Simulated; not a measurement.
# RhLa2In8, r2SCAN: a self-consistent calculation at fixed positions

Program: an electronic-structure code (development build), plane waves with its own PAW datasets. The cell is a slab in vacuum. It was generated, and needn't be a real material.

## Input

Lengths are in Å, energies in eV and positions fractional. Keys for the starting density, mixing and convergence are left out.

```yaml
crystal:
  lattice:
    - [12.077409, 0.0, 0.0]
    - [0.115231, -4.889478, 0.0]
    - [0.0, 0.0, 19.49685294]
  atoms:
    - { symbol: Rh, position: [0.992226, 0.040546, 0.55803999] }
    - { symbol: La, position: [0.304803, 0.048588, 0.5587111] }
    - { symbol: La, position: [0.688435, 0.068439, 0.56345176] }
    - { symbol: In, position: [0.506732, 0.038494, 0.44802428] }
    - { symbol: In, position: [0.497126, 0.550394, 0.56297899] }
    - { symbol: In, position: [0.114327, 0.027276, 0.44640439] }
    - { symbol: In, position: [0.106021, 0.568993, 0.56403221] }
    - { symbol: In, position: [0.887568, 0.004242, 0.4359678] }
    - { symbol: In, position: [0.87646, 0.566772, 0.55720535] }
    - { symbol: In, position: [0.305979, 0.529128, 0.44524432] }
    - { symbol: In, position: [0.701474, 0.521376, 0.44784294] }
kpoints:
  mp_grid: { grid: [2, 4, 1], shift: [0.5, 0.0, 0.0] }
magnetization:
  spin_polarized: true
scf:
  occupations: { method: fermi_dirac }
hamiltonian:
  pseudopotentials: { kind: paw }
  xc: r2scan
efield:
  axis: 3
  dipole_correction: true
basis:
  ecutwfc: 500
```

## Result

- Free energy: -63838.2622 eV per cell, -5803.4784 eV per atom (its zero depends on the PAW datasets)
- Energy extrapolated to zero smearing: -63838.1059 eV per cell
- Valence electrons: 143
- k-points at the start of the run: 4
- Spin: collinear, with every site's spin moment under 0.01 μB

Electrons near each atom are the smooth valence density's integral over a sphere (radii in Å: Rh 1.40, La 1.40, In 1.40). The spheres may overlap, only waves up to 11 Å⁻¹ are summed, and the values aren't ionic charges.

| Atom | Electrons |
|---|---|
| Rh 1 | 16.25 |
| La 2 | 8.19 |
| La 3 | 8.19 |
| In 4 | 11.38 |
| In 5 | 11.47 |
| In 6 | 11.47 |
| In 7 | 11.50 |
| In 8 | 11.43 |
| In 9 | 11.54 |
| In 10 | 11.35 |
| In 11 | 11.38 |

Long-wave Fourier components of the smooth valence density, as its integral over the cell times exp(-iG·r), in electrons:

| h k l | d, Å | Re | Im |
|---|---|---|---|
| 0 0 1 | 19.497 | -131 | 6.60 |
| 1 0 0 | 12.074 | 13.9 | 2.06 |
| 1 0 1 | 10.265 | -12.6 | 3.36 |
| 1 0 -1 | 10.265 | -12.7 | -6.97 |
| 0 0 2 | 9.748 | 99.4 | -10.9 |
| 1 0 2 | 7.585 | 9.28 | -8.58 |
| 1 0 -2 | 7.585 | 9.24 | 10.9 |
| 0 0 3 | 6.499 | -56.4 | 11.7 |
| 2 0 0 | 6.037 | 13.8 | 1.54 |
| 2 0 1 | 5.767 | -11.9 | 6.11 |
| 2 0 -1 | 5.767 | -13.3 | -8.81 |
| 1 0 3 | 5.723 | -4.76 | 12.8 |
| 1 0 -3 | 5.723 | -4.18 | -13.4 |
| 2 0 2 | 5.133 | 8.56 | -12.7 |

This state isn't known to be the ground state.
